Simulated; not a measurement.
# Sm2Ge4Si2Li, r2SCAN: a self-consistent calculation at fixed positions

Program: an electronic-structure code (development build), plane waves with its own PAW datasets. The cell is a known structure type with other elements put in, then strained and with its atoms displaced. It was generated, and needn't be a real material.

## Input

Lengths are in Å, energies in eV and positions fractional. Keys for the starting density, mixing and convergence are left out.

```yaml
crystal:
  lattice:
    - [4.12299, -0.000663, 0.000114]
    - [2.06318, -10.476009, -0.000749]
    - [-0.00012, -0.000334, -4.347647]
  atoms:
    - { symbol: Sm, position: [0.180797, 0.665359, 0.032902] }
    - { symbol: Sm, position: [0.820171, 0.329013, 0.031164] }
    - { symbol: Ge, position: [0.002341, 0.90971, 0.50873] }
    - { symbol: Ge, position: [0.868642, 0.112542, 0.502527] }
    - { symbol: Ge, position: [0.435954, 0.12193, 0.03233] }
    - { symbol: Ge, position: [0.579102, 0.871455, 0.981074] }
    - { symbol: Si, position: [0.301487, 0.43277, 0.476266] }
    - { symbol: Si, position: [0.735278, 0.589809, 0.514261] }
    - { symbol: Li, position: [0.956366, 0.992224, 0.0093] }
kpoints:
  mp_grid: { grid: [5, 2, 4], shift: [0.0, 0.5, 0.5] }
magnetization:
  spin_polarized: false
scf:
  occupations: { method: cold, width: 0.1926 }
hamiltonian:
  pseudopotentials: { kind: paw }
  xc: r2scan
basis:
  ecutwfc: 500
```

## Result

- Free energy: -35202.3746 eV per cell, -3911.3750 eV per atom (its zero depends on the PAW datasets)
- Energy extrapolated to zero smearing: -35202.4230 eV per cell
- Valence electrons: 99
- k-points at the start of the run: 20
- Spin: not polarised

Electrons near each atom are the smooth valence density's integral over a sphere (radii in Å: Sm 1.40, Ge 1.40, Si 1.40, Li 1.40). The spheres may overlap, only waves up to 11 Å⁻¹ are summed, and the values aren't ionic charges.

| Atom | Electrons |
|---|---|
| Sm 1 | 13.68 |
| Sm 2 | 13.69 |
| Ge 3 | 13.19 |
| Ge 4 | 13.21 |
| Ge 5 | 12.94 |
| Ge 6 | 12.92 |
| Si 7 | 3.15 |
| Si 8 | 3.15 |
| Li 9 | 3.77 |

Long-wave Fourier components of the smooth valence density, as its integral over the cell times exp(-iG·r), in electrons:

| h k l | d, Å | Re | Im |
|---|---|---|---|
| 0 1 0 | 10.476 | 22.3 | -0.79 |
| 0 2 0 | 5.238 | -0.76 | -1.63 |
| 0 0 1 | 4.348 | 20.2 | -5.05 |
| 1 1 0 | 4.046 | 13.3 | 8.88 |
| 1 0 0 | 4.045 | 9.29 | 9.68 |
| 0 1 1 | 4.016 | -10.1 | 3.47 |
| 0 1 -1 | 4.015 | -4.39 | -0.76 |
| 1 2 0 | 3.551 | -11.3 | 3.20 |
| 1 -1 0 | 3.550 | -13.4 | 6.04 |
| 0 3 0 | 3.492 | -0.30 | 1.99 |
| 0 2 1 | 3.346 | -18.7 | 2.96 |
| 0 2 -1 | 3.345 | -11.6 | -0.81 |
| 1 1 -1 | 2.962 | -24.7 | -4.29 |
| 1 1 1 | 2.962 | -22.4 | -5.90 |

This state isn't known to be the ground state.
